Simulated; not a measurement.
# O4CaGeLi2, a composed functional: a self-consistent calculation at fixed positions

Program: an electronic-structure code (development build), plane waves with its own PAW datasets. The cell is strained, with displaced atoms. It was generated, and needn't be a real material.

## Input

Lengths are in Å, energies in eV and positions fractional. Keys for the starting density, mixing and convergence are left out.

```yaml
crystal:
  lattice:
    - [-2.591947, 2.504799, 3.366263]
    - [2.516763, -2.654913, 3.424674]
    - [2.516915, 2.579881, -3.483282]
  atoms:
    - { symbol: O, position: [0.336701, 0.332867, 0.391628] }
    - { symbol: O, position: [0.646507, 0.048398, 0.012293] }
    - { symbol: O, position: [0.924932, 0.919565, 0.597059] }
    - { symbol: O, position: [0.043512, 0.655854, 0.987516] }
    - { symbol: Ca, position: [0.485102, 0.528583, 0.012326] }
    - { symbol: Ge, position: [0.031976, 0.002547, 0.01819] }
    - { symbol: Li, position: [0.750599, 0.235978, 0.493086] }
    - { symbol: Li, position: [0.257608, 0.729448, 0.505501] }
kpoints:
  mp_grid: { grid: [5, 5, 5], shift: [0.5, 0.5, 0.0] }
magnetization:
  spin_polarized: false
scf:
  occupations: { method: fermi_dirac }
  lower_state_search: "off"
hamiltonian:
  pseudopotentials: { kind: paw }
  xc: { exchange: { rpbe: 0.37, pbe: 0.63 }, correlation: pbesol }
basis:
  ecutwfc: 420
```

## Result

- Free energy: -8819.7941 eV per cell, -1102.4743 eV per atom (its zero depends on the PAW datasets)
- Energy extrapolated to zero smearing: -8819.7941 eV per cell
- Valence electrons: 54
- k-points at the start of the run: 63
- Spin: not polarised

Electrons near each atom are the smooth valence density's integral over a sphere (radii in Å: O 0.95, Ca 1.40, Ge 1.40, Li 1.40). The spheres may overlap, only waves up to 11 Å⁻¹ are summed, and the values aren't ionic charges.

| Atom | Electrons |
|---|---|
| O 1 | 5.98 |
| O 2 | 5.71 |
| O 3 | 5.82 |
| O 4 | 5.86 |
| Ca 5 | 8.57 |
| Ge 6 | 15.96 |
| Li 7 | 3.89 |
| Li 8 | 3.68 |

Long-wave Fourier components of the smooth valence density, as the integral over the cell of the density times exp(-iG·r), in electrons:

| h k l | d, Å | Re | Im |
|---|---|---|---|
| 0 1 -1 | 4.158 | 9.44 | 2.40 |
| 1 0 -1 | 4.088 | 7.84 | -2.87 |
| 0 1 0 | 3.996 | 8.05 | 1.83 |
| 1 0 0 | 3.980 | 7.48 | -2.07 |
| 1 -1 0 | 3.630 | 14.5 | -0.24 |
| 0 0 1 | 3.521 | 14.4 | -1.96 |
| 1 1 -1 | 3.392 | 8.24 | -1.87 |
| 1 -1 1 | 2.539 | 4.03 | -2.38 |
| 1 -1 -1 | 2.515 | 3.41 | 0.71 |
| 1 1 -2 | 2.504 | 14.9 | 14.0 |
| 0 2 -1 | 2.498 | 17.7 | -13.4 |
| 2 0 -1 | 2.459 | 17.7 | -15.4 |
| 1 1 0 | 2.386 | 13.8 | 11.8 |
| 1 -2 1 | 2.195 | 1.39 | 2.91 |

This state isn't known to be the ground state.
